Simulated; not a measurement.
# O2Be2Br6, a composed functional: a self-consistent calculation at fixed positions

Program: an electronic-structure code (development build), plane waves with its own PAW datasets. The cell is a slab in vacuum. It was generated, and needn't be a real material.

## Input

Lengths are in Å, energies in eV and positions fractional. Keys for the starting density, mixing and convergence are left out.

```yaml
crystal:
  lattice:
    - [8.668827, 0.0, 0.0]
    - [3.75279, 8.148751, 0.0]
    - [0.0, 0.0, 12.546163]
  atoms:
    - { symbol: O, position: [0.369003, 0.58681, 0.256141] }
    - { symbol: O, position: [0.482811, 0.450017, 0.115057] }
    - { symbol: Be, position: [0.396359, 0.696483, 0.089975] }
    - { symbol: Be, position: [0.601651, 0.332081, 0.002165] }
    - { symbol: Br, position: [0.640407, 0.771166, 0.126189] }
    - { symbol: Br, position: [0.254328, 0.282814, 0.234327] }
    - { symbol: Br, position: [0.156112, 0.942605, 0.211208] }
    - { symbol: Br, position: [0.706687, 0.059537, 0.156284] }
    - { symbol: Br, position: [0.075019, 0.684488, 0.074788] }
    - { symbol: Br, position: [0.893484, 0.38071, 0.008864] }
kpoints:
  mp_grid: { grid: [3, 3, 1], shift: [0.0, 0.5, 0.0] }
magnetization:
  spin_polarized: false
scf:
  occupations: { method: fermi_dirac, width: 0.0107 }
  lower_state_search: "off"
hamiltonian:
  pseudopotentials: { kind: paw }
  xc: { exchange: r2scan, correlation: pbesol }
basis:
  ecutwfc: 500
```

## Result

- Free energy: -18108.4834 eV per cell, -1810.8483 eV per atom (its zero depends on the PAW datasets)
- Energy extrapolated to zero smearing: -18108.4778 eV per cell
- Valence electrons: 58
- k-points at the start of the run: 5
- Spin: not polarised

Electrons near each atom are the smooth valence density's integral over a sphere (radii in Å: O 0.95, Be 1.31, Br 1.40). The spheres may overlap, only waves up to 11 Å⁻¹ are summed, and the values aren't ionic charges.

| Atom | Electrons |
|---|---|
| O 1 | 5.14 |
| O 2 | 5.44 |
| Be 3 | 1.05 |
| Be 4 | 1.16 |
| Br 5 | 5.87 |
| Br 6 | 5.74 |
| Br 7 | 5.78 |
| Br 8 | 5.81 |
| Br 9 | 5.85 |
| Br 10 | 5.89 |

Long-wave Fourier components of the smooth valence density, as its integral over the cell times exp(-iG·r), in electrons:

| h k l | d, Å | Re | Im |
|---|---|---|---|
| 0 0 1 | 12.546 | 30.5 | -37.8 |
| 0 1 0 | 8.149 | -7.77 | 2.77 |
| 1 0 0 | 7.874 | -3.67 | -4.41 |
| 1 1 0 | 7.423 | 6.97 | 4.36 |
| 0 1 1 | 6.834 | -3.42 | 3.08 |
| 0 1 -1 | 6.834 | -9.67 | 1.21 |
| 1 0 1 | 6.669 | -7.75 | 12.4 |
| 1 0 -1 | 6.669 | 9.47 | -1.12 |
| 1 1 1 | 6.388 | 8.27 | -4.33 |
| 1 1 -1 | 6.388 | -3.30 | 6.92 |
| 0 0 2 | 6.273 | -6.97 | -26.6 |
| 0 1 2 | 4.971 | -1.20 | -0.01 |
| 0 1 -2 | 4.971 | -11.6 | -0.43 |
| 1 0 2 | 4.906 | 9.93 | 17.8 |

This state isn't known to be the ground state.
